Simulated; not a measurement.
# O2SPr2, PBE +U: a self-consistent calculation at fixed positions

Program: an electronic-structure code (development build), plane waves with its own PAW datasets. The cell is a crystal's, with a point defect. It was generated, and needn't be a real material.

## Input

Lengths are in Å, energies in eV and positions fractional. Keys for the starting density, mixing and convergence are left out.

```yaml
crystal:
  lattice:
    - [3.860733, -0.004367, -0.001545]
    - [-1.934149, 3.349929, 0.000856]
    - [-0.00271, 0.000169, 6.767024]
  atoms:
    - { symbol: O, position: [0.310247, 0.689213, 0.62209] }
    - { symbol: O, position: [0.651612, 0.351026, 0.394648] }
    - { symbol: S, position: [0.986629, 0.002846, 0.011864] }
    - { symbol: Pr, position: [0.334423, 0.668395, 0.288862], spin: 2, spin_axis: [-0.22994, -0.79263, 0.56468] }
    - { symbol: Pr, position: [0.644313, 0.29751, 0.718599], spin: 2, spin_axis: [-0.10482, 0.12578, 0.9865] }
kpoints:
  mp_grid: { grid: [5, 5, 3], shift: [0.0, 0.0, 0.5] }
magnetization:
  noncollinear: true
  spin_orbit: false
scf:
  occupations: { method: fermi_dirac, width: 0.1484 }
hamiltonian:
  pseudopotentials: { kind: paw }
  xc: pbe
  hubbard:
    sites: [{ species: Pr, l: f, u_eff: 4.82 }]
    projectors: all-electron-ortho-atomic
basis:
  ecutwfc: 420
```

## Result

- Free energy: -15914.5418 eV per cell, -3182.9084 eV per atom (its zero depends on the PAW datasets)
- Energy extrapolated to zero smearing: -15914.5417 eV per cell
- Valence electrons: 44
- k-points at the start of the run: 75
- Spin: spinor wavefunctions
- Total spin moment of the cell: about (-0.7, -1.3, 3.0) μB

Electrons near each atom are the smooth valence density's integral over a sphere (radii in Å: O 0.95, S 1.32, Pr 1.40). The spheres may overlap, only waves up to 11 Å⁻¹ are summed, and the values aren't ionic charges. The spin moments are the program's own, under a smooth weight round each atom that overlaps its neighbours', so an atom can show some of a neighbour's spin and they needn't add up to the total.

| Atom | Electrons | Spin moment (x, y, z), μB |
|---|---|---|
| O 1 | 5.78 | -0.01, -0.01, 0.06 |
| O 2 | 5.77 | -0.01, -0.02, 0.04 |
| S 3 | 5.46 | 0.00, 0.00, -0.01 |
| Pr 4 | 10.55 | -0.42, -1.50, 0.99 |
| Pr 5 | 10.62 | -0.18, 0.29, 1.81 |

Eigenvalues of the Hubbard occupation matrices (spin and orbital together):

- Pr 4 4f: 0.01 0.01 0.01 0.01 0.01 0.01 0.01 0.01 0.01 0.02 0.02 0.03 0.99 1.00
- Pr 5 4f: 0.01 0.01 0.01 0.01 0.01 0.01 0.01 0.02 0.02 0.02 0.02 0.03 0.99 1.00

Long-wave Fourier components of the smooth valence density, as the integral over the cell of the density times exp(-iG·r), in electrons:

| h k l | d, Å | Re | Im |
|---|---|---|---|
| 0 0 1 | 6.767 | -8.09 | 0.18 |
| 0 0 2 | 3.384 | -7.26 | -0.08 |
| 1 -1 0 | 3.348 | -8.92 | -0.69 |
| 0 1 0 | 3.348 | -6.66 | -0.01 |
| 1 0 0 | 3.341 | -8.77 | -0.78 |
| 1 -1 -1 | 3.002 | 3.12 | 3.21 |
| 0 1 1 | 3.001 | 12.0 | 0.98 |
| 0 1 -1 | 3.001 | 2.26 | -1.67 |
| 1 -1 1 | 3.000 | 12.0 | -0.85 |
| 1 0 -1 | 2.997 | 11.2 | 1.06 |
| 1 0 1 | 2.995 | 3.61 | 0.26 |
| 1 -1 -2 | 2.381 | 1.51 | -1.95 |
| 0 1 2 | 2.380 | 7.11 | -1.66 |
| 0 1 -2 | 2.380 | 0.14 | 1.27 |

This state isn't known to be the ground state. An open f shell has many self-consistent states, and a run often ends in a higher one.
